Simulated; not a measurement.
# Ir6Hf2B8, LDA: a self-consistent calculation at fixed positions

Program: an electronic-structure code (development build), plane waves with its own PAW datasets. The cell is a slab in vacuum. It was generated, and needn't be a real material.

## Input

Lengths are in Å, energies in eV and positions fractional. Keys for the starting density, mixing and convergence are left out.

```yaml
crystal:
  lattice:
    - [3.375035, 0.0, 0.0]
    - [0.138575, 12.908208, 0.0]
    - [0.0, 0.0, 20.08391057]
  atoms:
    - { symbol: Ir, position: [0.764605, 0.171214, 0.46060286] }
    - { symbol: Ir, position: [0.240479, 0.699475, 0.53274572] }
    - { symbol: Ir, position: [0.816843, 0.589561, 0.46310795] }
    - { symbol: Ir, position: [0.225024, 0.414883, 0.49535086] }
    - { symbol: Ir, position: [0.769061, 0.899916, 0.42608776] }
    - { symbol: Ir, position: [0.189986, 0.0171, 0.49863801] }
    - { symbol: Hf, position: [0.274022, 0.219959, 0.57677565] }
    - { symbol: Hf, position: [0.778255, 0.865223, 0.57470989] }
    - { symbol: B, position: [0.052345, 0.552279, 0.57602397] }
    - { symbol: B, position: [0.501956, 0.546699, 0.57543742] }
    - { symbol: B, position: [0.737934, 0.06852, 0.52900055] }
    - { symbol: B, position: [0.222779, 0.269261, 0.45526007] }
    - { symbol: B, position: [0.768024, 0.74848, 0.49228571] }
    - { symbol: B, position: [0.30556, 0.532567, 0.42322435] }
    - { symbol: B, position: [0.768124, 0.33615, 0.51316068] }
    - { symbol: B, position: [0.224752, 0.84679, 0.47826156] }
kpoints:
  mp_grid: { grid: [5, 2, 1], shift: [0.5, 0.5, 0.0] }
magnetization:
  spin_polarized: false
scf:
  occupations: { method: fermi_dirac }
  lower_state_search: "off"
hamiltonian:
  pseudopotentials: { kind: paw }
  xc: lda
efield:
  axis: 3
  dipole_correction: true
basis:
  ecutwfc: 420
```

## Result

- Free energy: -102119.2425 eV per cell, -6382.4527 eV per atom (its zero depends on the PAW datasets)
- Energy extrapolated to zero smearing: -102119.0815 eV per cell
- Valence electrons: 178
- k-points at the start of the run: 5
- Spin: not polarised

Electrons near each atom are the smooth valence density's integral over a sphere (radii in Å: Ir 1.40, Hf 1.40, B 1.15). The spheres may overlap, only waves up to 11 Å⁻¹ are summed, and the values aren't ionic charges.

| Atom | Electrons |
|---|---|
| Ir 1 | 16.44 |
| Ir 2 | 16.72 |
| Ir 3 | 16.49 |
| Ir 4 | 16.56 |
| Ir 5 | 16.09 |
| Ir 6 | 16.69 |
| Hf 7 | 23.86 |
| Hf 8 | 24.02 |
| B 9 | 3.13 |
| B 10 | 3.00 |
| B 11 | 3.99 |
| B 12 | 3.10 |
| B 13 | 3.61 |
| B 14 | 3.03 |
| B 15 | 3.22 |
| B 16 | 3.27 |

Long-wave Fourier components of the smooth valence density, as its integral over the cell times exp(-iG·r), in electrons:

| h k l | d, Å | Re | Im |
|---|---|---|---|
| 0 0 1 | 20.084 | -166 | 11.5 |
| 0 1 0 | 12.908 | 19.8 | 4.66 |
| 0 1 1 | 10.859 | -15.2 | -0.79 |
| 0 1 -1 | 10.859 | -18.8 | -7.33 |
| 0 0 2 | 10.042 | 132 | -19.1 |
| 0 1 2 | 7.926 | 7.43 | -3.42 |
| 0 1 -2 | 7.926 | 12.1 | 8.30 |
| 0 0 3 | 6.695 | -87.1 | 20.2 |
| 0 2 0 | 6.454 | -10.9 | 3.02 |
| 0 2 1 | 6.145 | 6.36 | -14.9 |
| 0 2 -1 | 6.145 | 11.4 | 12.1 |
| 0 1 3 | 5.943 | 0.79 | 6.98 |
| 0 1 -3 | 5.943 | -0.94 | -7.56 |
| 0 2 2 | 5.429 | 1.56 | 20.9 |

This state isn't known to be the ground state.
